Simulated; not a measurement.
# PdTb, r2SCAN: a self-consistent calculation at fixed positions

Program: an electronic-structure code (development build), plane waves with its own PAW datasets. The cell is a known structure type with other elements put in, then strained and with its atoms displaced. It was generated, and needn't be a real material.

## Input

Lengths are in Å, energies in eV and positions fractional. Keys for the starting density, mixing and convergence are left out.

```yaml
crystal:
  lattice:
    - [3.475166, 0.003494, 0.007206]
    - [0.003494, 3.529498, 0.005768]
    - [0.007206, 0.005768, 3.4779]
  atoms:
    - { symbol: Pd, position: [0.530046, 0.41592, 0.466225] }
    - { symbol: Tb, position: [0.062167, 0.962729, 0.940156] }
kpoints:
  mp_grid: { grid: [5, 5, 5], shift: [0.5, 0.0, 0.5] }
magnetization:
  spin_polarized: false
scf:
  occupations: { method: fermi_dirac }
  lower_state_search: standard
hamiltonian:
  pseudopotentials: { kind: paw }
  xc: r2scan
basis:
  ecutwfc: 500
```

## Result

- Free energy: -16938.6974 eV per cell, -8469.3487 eV per atom (its zero depends on the PAW datasets)
- Energy extrapolated to zero smearing: -16938.6308 eV per cell
- Valence electrons: 37
- k-points at the start of the run: 63
- Spin: not polarised

Electrons near each atom are the smooth valence density's integral over a sphere (radii in Å: Pd 1.40, Tb 1.40). The spheres may overlap, only waves up to 11 Å⁻¹ are summed, and the values aren't ionic charges.

| Atom | Electrons |
|---|---|
| Pd 1 | 17.38 |
| Tb 2 | 16.86 |

Long-wave Fourier components of the smooth valence density, as the integral over the cell of the density times exp(-iG·r), in electrons:

| h k l | d, Å | Re | Im |
|---|---|---|---|
| 0 1 0 | 3.530 | 1.25 | -3.64 |
| 0 0 1 | 3.478 | -0.77 | 1.99 |
| 1 0 0 | 3.475 | -0.90 | -2.46 |
| 0 1 1 | 2.481 | 15.3 | 12.2 |
| 1 1 0 | 2.479 | 18.9 | 1.73 |
| 1 -1 0 | 2.474 | 15.3 | -12.1 |
| 0 1 -1 | 2.473 | 18.9 | 1.65 |
| 1 0 1 | 2.463 | 19.4 | 0.08 |
| 1 0 -1 | 2.453 | 15.9 | -10.5 |
| 1 1 1 | 2.024 | 1.33 | -2.19 |
| 1 -1 1 | 2.017 | 1.10 | 1.65 |
| 1 -1 -1 | 2.015 | -0.21 | -0.66 |
| 1 1 -1 | 2.014 | -0.59 | -4.91 |
| 0 2 0 | 1.765 | 8.58 | 8.09 |

This state isn't known to be the ground state. Spin polarisation was switched off, and a magnetic state may lie much lower.
